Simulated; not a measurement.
# SrS6GeTeGa2Pt2Mn2, r2SCAN: a self-consistent calculation at fixed positions

Program: an electronic-structure code (development build), plane waves with its own PAW datasets. The cell is a stack of two films. It was generated, and needn't be a real material.

## Input

Lengths are in Å, energies in eV and positions fractional. Keys for the starting density, mixing and convergence are left out.

```yaml
crystal:
  lattice:
    - [5.943283, -0.118735, -0.01497]
    - [0.10233, -5.053951, 0.06563]
    - [-0.024449, -0.12437, 9.431467]
  atoms:
    - { symbol: Sr, position: [0.209793, 0.253168, 0.541423] }
    - { symbol: S, position: [0.514866, 0.572138, 0.143198] }
    - { symbol: S, position: [0.517529, 0.612837, 0.548002] }
    - { symbol: S, position: [0.474208, 0.038687, 0.302332] }
    - { symbol: S, position: [0.892481, 0.875883, 0.546869] }
    - { symbol: S, position: [0.892609, 0.430919, 0.294429] }
    - { symbol: S, position: [0.910327, 0.936513, 0.146678] }
    - { symbol: Ge, position: [0.707845, 0.79601, 0.326175] }
    - { symbol: Te, position: [0.706566, 0.219767, 0.125003] }
    - { symbol: Ga, position: [0.213709, 0.582809, 0.719377] }
    - { symbol: Ga, position: [0.698517, 0.126844, 0.824744] }
    - { symbol: Pt, position: [0.703086, 0.567961, 0.729894] }
    - { symbol: Pt, position: [0.164447, 0.096971, 0.799459] }
    - { symbol: Mn, position: [0.469128, 0.60374, 0.935333] }
    - { symbol: Mn, position: [0.947279, 0.583156, 0.940907] }
kpoints:
  mp_grid: { grid: [3, 4, 2], shift: [0.5, 0.5, 0.5] }
magnetization:
  spin_polarized: false
scf:
  occupations: { method: fermi_dirac }
  lower_state_search: "off"
hamiltonian:
  pseudopotentials: { kind: paw }
  xc: r2scan
basis:
  ecutwfc: 500
```

## Result

- Free energy: -60732.6229 eV per cell, -4048.8415 eV per atom (its zero depends on the PAW datasets)
- Energy extrapolated to zero smearing: -60732.4334 eV per cell
- Valence electrons: 168
- k-points at the start of the run: 12
- Spin: not polarised

Electrons near each atom are the smooth valence density's integral over a sphere (radii in Å: Sr 1.40, S 1.32, Ge 1.40, Te 1.40, Ga 1.40, Pt 1.40, Mn 1.40). The spheres may overlap, only waves up to 11 Å⁻¹ are summed, and the values aren't ionic charges.

| Atom | Electrons |
|---|---|
| Sr 1 | 8.40 |
| S 2 | 6.13 |
| S 3 | 5.94 |
| S 4 | 6.05 |
| S 5 | 5.38 |
| S 6 | 5.71 |
| S 7 | 6.37 |
| Ge 8 | 14.32 |
| Te 9 | 15.48 |
| Ga 10 | 12.31 |
| Ga 11 | 11.98 |
| Pt 12 | 17.55 |
| Pt 13 | 16.97 |
| Mn 14 | 14.88 |
| Mn 15 | 14.23 |

Long-wave Fourier components of the smooth valence density, as its integral over the cell times exp(-iG·r), in electrons:

| h k l | d, Å | Re | Im |
|---|---|---|---|
| 0 0 1 | 9.429 | 21.5 | 31.2 |
| 1 0 0 | 5.940 | -5.78 | 29.2 |
| 0 1 0 | 5.050 | -18.9 | 7.87 |
| 1 0 -1 | 5.039 | -24.1 | 2.54 |
| 1 0 1 | 5.012 | 21.3 | 19.3 |
| 0 0 2 | 4.715 | -27.1 | 12.9 |
| 0 1 1 | 4.501 | -8.92 | -21.4 |
| 0 1 -1 | 4.403 | -8.57 | 12.5 |
| 1 1 0 | 3.926 | 0.26 | -7.59 |
| 1 -1 0 | 3.773 | 15.0 | 4.27 |
| 1 0 -2 | 3.703 | 1.75 | -9.47 |
| 1 0 2 | 3.682 | -0.13 | -7.95 |
| 1 1 1 | 3.646 | 29.6 | 9.30 |
| 1 1 -1 | 3.603 | 8.70 | -5.10 |

This state isn't known to be the ground state.
